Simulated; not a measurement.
# O2Tb2Se, PBE: a self-consistent calculation at fixed positions

Program: an electronic-structure code (development build), plane waves with its own PAW datasets. The cell is a known structure type with other elements put in, then strained and with its atoms displaced. It was generated, and needn't be a real material.

## Input

Lengths are in Å, energies in eV and positions fractional. Keys for the starting density, mixing and convergence are left out.

```yaml
crystal:
  lattice:
    - [3.899016, 0.029721, -0.021958]
    - [-1.923768, 3.353532, 0.032179]
    - [-0.039025, 0.043505, 7.075895]
  atoms:
    - { symbol: O, position: [0.368199, 0.611221, 0.627273] }
    - { symbol: O, position: [0.696053, 0.387843, 0.368527] }
    - { symbol: Tb, position: [0.39134, 0.665458, 0.27977] }
    - { symbol: Tb, position: [0.703718, 0.351352, 0.758864] }
    - { symbol: Se, position: [0.971523, 0.988245, 0.029152] }
kpoints:
  mp_grid: { grid: [5, 5, 3], shift: [0.0, 0.0, 0.0] }
magnetization:
  spin_polarized: false
scf:
  occupations: { method: fermi_dirac }
  lower_state_search: "off"
hamiltonian:
  pseudopotentials: { kind: paw }
  xc: pbe
basis:
  ecutwfc: 420
```

## Result

- Free energy: -26489.0440 eV per cell, -5297.8088 eV per atom (its zero depends on the PAW datasets)
- Energy extrapolated to zero smearing: -26488.2855 eV per cell
- Valence electrons: 66
- k-points at the start of the run: 38
- Spin: not polarised

Electrons near each atom are the smooth valence density's integral over a sphere (radii in Å: O 0.95, Tb 1.40, Se 1.40). The spheres may overlap, only waves up to 11 Å⁻¹ are summed, and the values aren't ionic charges.

| Atom | Electrons |
|---|---|
| O 1 | 5.59 |
| O 2 | 5.63 |
| Tb 3 | 17.01 |
| Tb 4 | 16.82 |
| Se 5 | 15.21 |

Long-wave Fourier components of the smooth valence density, as its integral over the cell times exp(-iG·r), in electrons:

| h k l | d, Å | Re | Im |
|---|---|---|---|
| 0 0 1 | 7.075 | 4.43 | -2.56 |
| 0 0 2 | 3.538 | -14.3 | 1.86 |
| 1 0 0 | 3.397 | -6.81 | 7.27 |
| 0 1 0 | 3.368 | -9.63 | 1.59 |
| 1 -1 0 | 3.352 | 0.67 | 3.95 |
| 1 0 -1 | 3.066 | 28.1 | 0.87 |
| 1 0 1 | 3.058 | 2.83 | 5.93 |
| 0 1 1 | 3.056 | 31.7 | -4.76 |
| 1 -1 -1 | 3.048 | -2.83 | 4.13 |
| 0 1 -1 | 3.026 | 1.11 | 1.45 |
| 1 -1 1 | 3.011 | 26.0 | -7.67 |
| 0 1 2 | 2.455 | 22.5 | -5.03 |
| 1 0 -2 | 2.454 | 23.3 | 2.81 |
| 1 -1 -2 | 2.453 | 10.9 | 5.98 |

This state isn't known to be the ground state.
